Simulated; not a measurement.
# TmRu2Ge2, BLYP: a self-consistent calculation at fixed positions

Program: an electronic-structure code (development build), plane waves with its own PAW datasets. The cell matches entry 1538033 of the Crystallography Open Database, at 1.041 times its volume per atom.

## Input

Lengths are in Å, energies in eV and positions fractional. Keys for the starting density, mixing and convergence are left out.

```yaml
crystal:
  lattice:
    - [-2.12908301, 2.12908301, 4.96397578]
    - [2.12908301, -2.12908301, 4.96397578]
    - [2.12908301, 2.12908301, -4.96397578]
  atoms:
    - { symbol: Tm, position: [0.0, 0.0, 0.0], spin: -2.0 }
    - { symbol: Ru, position: [0.75, 0.25, 0.5], spin: 2.0 }
    - { symbol: Ru, position: [0.25, 0.75, 0.5], spin: 2.0 }
    - { symbol: Ge, position: [0.375, 0.375, 0.0] }
    - { symbol: Ge, position: [0.625, 0.625, 0.0] }
kpoints:
  mp_grid: { grid: [5, 5, 6], shift: [0.0, 0.0, 0.0] }
magnetization:
  spin_polarized: true
scf:
  occupations: { method: fermi_dirac, width: 0.098 }
hamiltonian:
  pseudopotentials: { kind: paw }
  xc: blyp
basis:
  ecutwfc: 420
```

## Result

- Free energy: -33332.4013 eV per cell, -6666.4803 eV per atom (its zero depends on the PAW datasets)
- Energy extrapolated to zero smearing: -33332.2587 eV per cell
- Valence electrons: 83
- k-points at the start of the run: 76 (the crystal's symmetry wasn't imposed)
- Spin: collinear
- Total spin moment of the cell: about -1.4 μB

Electrons near each atom are the smooth valence density's integral over a sphere (radii in Å: Tm 1.40, Ru 1.40, Ge 1.40). The spheres may overlap, only waves up to 11 Å⁻¹ are summed, and the values aren't ionic charges. The spin moments are the program's own, from other spheres that don't overlap.

| Atom | Electrons | Spin moment, μB |
|---|---|---|
| Tm 1 | 20.77 | -1.39 |
| Ru 2 | 15.37 | -0.02 |
| Ru 3 | 15.37 | -0.02 |
| Ge 4 | 13.48 | 0.00 |
| Ge 5 | 13.48 | 0.00 |

Long-wave Fourier components of the smooth valence density, as its integral over the cell times exp(-iG·r), in electrons:

| h k l | d, Å | Re | Im |
|---|---|---|---|
| 1 1 -1 | 4.964 | -7.01 | 0.00 |
| 0 1 0 | 3.913 | 2.30 | 0.00 |
| 0 1 -1 | 3.913 | 2.30 | 0.00 |
| 1 0 0 | 3.913 | 2.30 | 0.00 |
| 1 0 -1 | 3.913 | 2.30 | 0.00 |
| 0 0 1 | 3.011 | 15.7 | 0.00 |
| 1 -1 0 | 3.011 | 15.8 | 0.00 |
| 1 2 -2 | 2.613 | 27.0 | 0.00 |
| 1 2 -1 | 2.613 | 27.0 | 0.00 |
| 2 1 -2 | 2.613 | 27.0 | 0.00 |
| 2 1 -1 | 2.613 | 27.0 | 0.00 |
| 0 2 -1 | 2.574 | 30.8 | 0.00 |
| 1 1 0 | 2.574 | 30.8 | 0.00 |
| 1 1 -2 | 2.574 | 30.8 | 0.00 |

This state isn't known to be the ground state. An open f shell has many self-consistent states, and a run often ends in a higher one.
